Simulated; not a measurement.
# Co2Si2Ca, PBE0: a self-consistent calculation at fixed positions

Program: an electronic-structure code (development build), plane waves with its own PAW datasets. The cell is a known structure type with other elements put in, at an estimated volume. It was generated, and needn't be a real material.

## Input

Lengths are in Å, energies in eV and positions fractional. Keys for the starting density, mixing and convergence are left out.

```yaml
crystal:
  lattice:
    - [0.0, 4.029554, 0.0]
    - [4.029554, 0.0, 0.0]
    - [2.014777, 2.014777, -4.887616]
  atoms:
    - { symbol: Co, position: [0.25, 0.75, 0.5], spin: 3.0 }
    - { symbol: Co, position: [0.75, 0.25, 0.5], spin: -3.0 }
    - { symbol: Si, position: [0.3711, 0.3711, 0.2578], spin: 0.0 }
    - { symbol: Si, position: [0.6289, 0.6289, 0.7422], spin: 0.0 }
    - { symbol: Ca, position: [0.0, 0.0, 0.0], spin: 0.0 }
kpoints:
  mp_grid: { grid: [5, 5, 4], shift: [0, 0, 0] }
magnetization:
  spin_polarized: true
scf:
  occupations: { method: gaussian, width: 0.0843 }
hamiltonian:
  pseudopotentials: { kind: paw }
  xc: pbe0
basis:
  ecutwfc: 420
```

## Result

- Free energy: -13341.5254 eV per cell, -2668.3051 eV per atom (its zero depends on the PAW datasets)
- Energy extrapolated to zero smearing: -13341.5254 eV per cell
- Valence electrons: 52
- k-points at the start of the run: 33
- Spin: collinear
- Total spin moment of the cell: about 0.0 μB

Electrons near each atom are the smooth valence density's integral over a sphere (radii in Å: Co 1.39, Si 1.40, Ca 1.40). The spheres may overlap, only waves up to 11 Å⁻¹ are summed, and the values aren't ionic charges. The spin moments are the program's own, from other spheres that don't overlap.

| Atom | Electrons | Spin moment, μB |
|---|---|---|
| Co 1 | 16.77 | -1.66 |
| Co 2 | 16.77 | 1.66 |
| Si 3 | 3.62 | 0.00 |
| Si 4 | 3.62 | 0.00 |
| Ca 5 | 8.51 | 0.00 |

Long-wave Fourier components of the smooth valence density, as its integral over the cell times exp(-iG·r), in electrons:

| h k l | d, Å | Re | Im |
|---|---|---|---|
| 0 0 1 | 4.888 | -22.6 | 0.00 |
| 0 1 0 | 3.725 | 4.20 | 0.00 |
| 0 1 1 | 3.725 | 4.20 | 0.00 |
| 1 0 0 | 3.725 | 4.20 | 0.00 |
| 1 0 1 | 3.725 | 4.20 | 0.00 |
| 1 1 1 | 2.849 | -17.3 | 0.00 |
| 1 -1 0 | 2.849 | -17.3 | 0.00 |
| 0 1 2 | 2.534 | 5.65 | 0.00 |
| 0 1 -1 | 2.534 | 5.63 | 0.00 |
| 1 0 2 | 2.534 | 5.65 | 0.00 |
| 1 0 -1 | 2.534 | 5.63 | 0.00 |
| 1 1 0 | 2.462 | 26.9 | 0.00 |
| 1 1 2 | 2.462 | 26.9 | 0.00 |
| 1 -1 1 | 2.462 | 26.9 | 0.00 |

This state isn't known to be the ground state.
